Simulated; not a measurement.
# Sm2Se6Yb2, PBE: a self-consistent calculation at fixed positions

Program: an electronic-structure code (development build), plane waves with its own PAW datasets. The cell is strained, with displaced atoms. It was generated, and needn't be a real material.

## Input

Lengths are in Å, energies in eV and positions fractional. Keys for the starting density, mixing and convergence are left out.

```yaml
crystal:
  lattice:
    - [4.076398, -0.002148, -0.003804]
    - [2.04172, -6.703969, -0.002649]
    - [0.009429, -0.00113, -10.100432]
  atoms:
    - { symbol: Sm, position: [0.772587, 0.484761, 0.753104], spin: 5.0 }
    - { symbol: Sm, position: [0.198215, 0.507516, 0.248875], spin: 5.0 }
    - { symbol: Se, position: [0.334746, 0.30712, 0.927795] }
    - { symbol: Se, position: [0.634195, 0.719031, 0.433514] }
    - { symbol: Se, position: [0.62736, 0.740336, 0.067107] }
    - { symbol: Se, position: [0.33988, 0.296241, 0.555712] }
    - { symbol: Se, position: [0.093433, 0.826751, 0.736861] }
    - { symbol: Se, position: [0.912319, 0.184281, 0.263446] }
    - { symbol: Yb, position: [0.990839, 0.992267, 0.002956], spin: 1.0 }
    - { symbol: Yb, position: [0.974206, 0.004425, 0.490241], spin: 1.0 }
kpoints:
  mp_grid: { grid: [5, 3, 2], shift: [0.0, 0.0, 0.5] }
magnetization:
  spin_polarized: true
scf:
  occupations: { method: gaussian, width: 0.0284 }
hamiltonian:
  pseudopotentials: { kind: paw }
  xc: pbe
basis:
  ecutwfc: 420
```

## Result

- Free energy: -76908.8832 eV per cell, -7690.8883 eV per atom (its zero depends on the PAW datasets)
- Energy extrapolated to zero smearing: -76908.8807 eV per cell
- Valence electrons: 176
- k-points at the start of the run: 15
- Spin: collinear
- Total spin moment of the cell: about 9.2 μB

Electrons near each atom are the smooth valence density's integral over a sphere (radii in Å: Sm 1.40, Se 1.40, Yb 1.40). The spheres may overlap, only waves up to 11 Å⁻¹ are summed, and the values aren't ionic charges. The spin moments are the program's own, from other spheres that don't overlap.

| Atom | Electrons | Spin moment, μB |
|---|---|---|
| Sm 1 | 13.61 | 5.37 |
| Sm 2 | 13.61 | 5.38 |
| Se 3 | 15.02 | -0.14 |
| Se 4 | 15.00 | -0.15 |
| Se 5 | 15.08 | -0.10 |
| Se 6 | 14.98 | -0.15 |
| Se 7 | 15.02 | -0.14 |
| Se 8 | 15.12 | -0.10 |
| Yb 9 | 21.98 | -0.35 |
| Yb 10 | 22.05 | -0.37 |

Long-wave Fourier components of the smooth valence density, as its integral over the cell times exp(-iG·r), in electrons:

| h k l | d, Å | Re | Im |
|---|---|---|---|
| 0 0 1 | 10.100 | -2.80 | -2.34 |
| 0 1 0 | 6.703 | 15.8 | 0.60 |
| 0 1 1 | 5.585 | -2.09 | -0.19 |
| 0 1 -1 | 5.584 | 1.50 | 5.53 |
| 0 0 2 | 5.050 | 26.2 | 4.03 |
| 0 1 2 | 4.034 | 46.5 | 0.25 |
| 0 1 -2 | 4.033 | 34.9 | 2.71 |
| 1 1 0 | 3.901 | 22.6 | 2.91 |
| 1 0 0 | 3.899 | 32.8 | 1.10 |
| 1 1 1 | 3.642 | -9.53 | 1.82 |
| 1 0 1 | 3.639 | 7.90 | -3.52 |
| 1 1 -1 | 3.637 | 5.86 | -1.80 |
| 1 0 -1 | 3.635 | -10.3 | -0.15 |
| 0 0 3 | 3.367 | 1.86 | -4.86 |

This state isn't known to be the ground state. An open f shell has many self-consistent states, and a run often ends in a higher one.
